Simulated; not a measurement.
# CoCl2O2H4Au, r2SCAN +U: a self-consistent calculation at fixed positions

Program: an electronic-structure code (development build), plane waves with its own PAW datasets. The cell is a crystal's, with a point defect. It was generated, and needn't be a real material.

## Input

Lengths are in Å, energies in eV and positions fractional. Keys for the starting density, mixing and convergence are left out.

```yaml
crystal:
  lattice:
    - [3.869975, 4.666421, 0.076073]
    - [3.908694, -4.699258, 0.075114]
    - [0.434638, -0.002546, -3.798074]
  atoms:
    - { symbol: Co, position: [0.997511, 0.982056, 0.999417], spin: 1.5 }
    - { symbol: Cl, position: [0.261139, 0.251785, 0.426633] }
    - { symbol: Cl, position: [0.737846, 0.754057, 0.562381] }
    - { symbol: O, position: [0.239659, 0.751211, 0.998081] }
    - { symbol: O, position: [0.762287, 0.2186, 0.993261] }
    - { symbol: H, position: [0.375912, 0.785169, 0.869985] }
    - { symbol: H, position: [0.218259, 0.593265, 0.138246] }
    - { symbol: H, position: [0.591389, 0.213085, 0.129337] }
    - { symbol: H, position: [0.787151, 0.396713, 0.838258] }
    - { symbol: Au, position: [0.536508, 0.489603, 0.068915] }
kpoints:
  mp_grid: { grid: [3, 3, 5], shift: [0.5, 0.5, 0.0] }
magnetization:
  spin_polarized: true
scf:
  occupations: { method: fermi_dirac }
hamiltonian:
  pseudopotentials: { kind: paw }
  xc: r2scan
  hubbard:
    projectors: all-electron-ortho-atomic
    sites:
      - { species: Co, l: d, u_eff: 2.18 }
      - { species: O, l: p, u_eff: 0.0 }
    v: [{ species: [Co, O], l: [d, p], v: 0.69, r_cut: 2.651 }]
total_charge: 1
basis:
  ecutwfc: 500
```

## Result

- Free energy: -21666.5486 eV per cell, -2166.6549 eV per atom (its zero depends on the PAW datasets)
- Energy extrapolated to zero smearing: -21666.5485 eV per cell
- Valence electrons: 65
- k-points at the start of the run: 23
- Spin: collinear
- Total spin moment of the cell: about 3.0 μB

Electrons near each atom are the smooth valence density's integral over a sphere (radii in Å: Co 1.39, Cl 1.28, O 0.95, H 0.66, Au 1.40). The spheres may overlap, only waves up to 11 Å⁻¹ are summed, and the values aren't ionic charges. The spin moments are the program's own, from other spheres that don't overlap.

| Atom | Electrons | Spin moment, μB |
|---|---|---|
| Co 1 | 15.53 | 2.68 |
| Cl 2 | 6.21 | 0.03 |
| Cl 3 | 6.17 | 0.04 |
| O 4 | 5.96 | 0.01 |
| O 5 | 5.71 | 0.02 |
| H 6 | 1.18 | 0.00 |
| H 7 | 0.83 | 0.00 |
| H 8 | 0.78 | 0.00 |
| H 9 | 0.66 | 0.00 |
| Au 10 | 17.91 | 0.01 |

Long-wave Fourier components of the smooth valence density, as its integral over the cell times exp(-iG·r), in electrons:

| h k l | d, Å | Re | Im |
|---|---|---|---|
| 0 1 0 | 5.993 | -1.07 | 0.66 |
| 1 0 0 | 5.944 | -1.82 | 3.84 |
| 1 -1 0 | 4.683 | 26.7 | -4.62 |
| 1 1 0 | 3.873 | 29.3 | 0.63 |
| 0 0 1 | 3.806 | 29.5 | -5.72 |
| 0 1 1 | 3.325 | -1.93 | 6.12 |
| 1 0 1 | 3.316 | -0.14 | 7.85 |
| 0 1 -1 | 3.111 | 5.50 | -4.46 |
| 1 0 -1 | 3.105 | 4.87 | -2.67 |
| 0 2 0 | 2.997 | 7.45 | 2.96 |
| 2 0 0 | 2.972 | 6.39 | -4.62 |
| 1 -1 -1 | 2.954 | 8.14 | 1.63 |
| 1 -1 1 | 2.953 | 4.92 | -8.68 |
| 1 -2 0 | 2.904 | 0.74 | 2.00 |

This state isn't known to be the ground state.
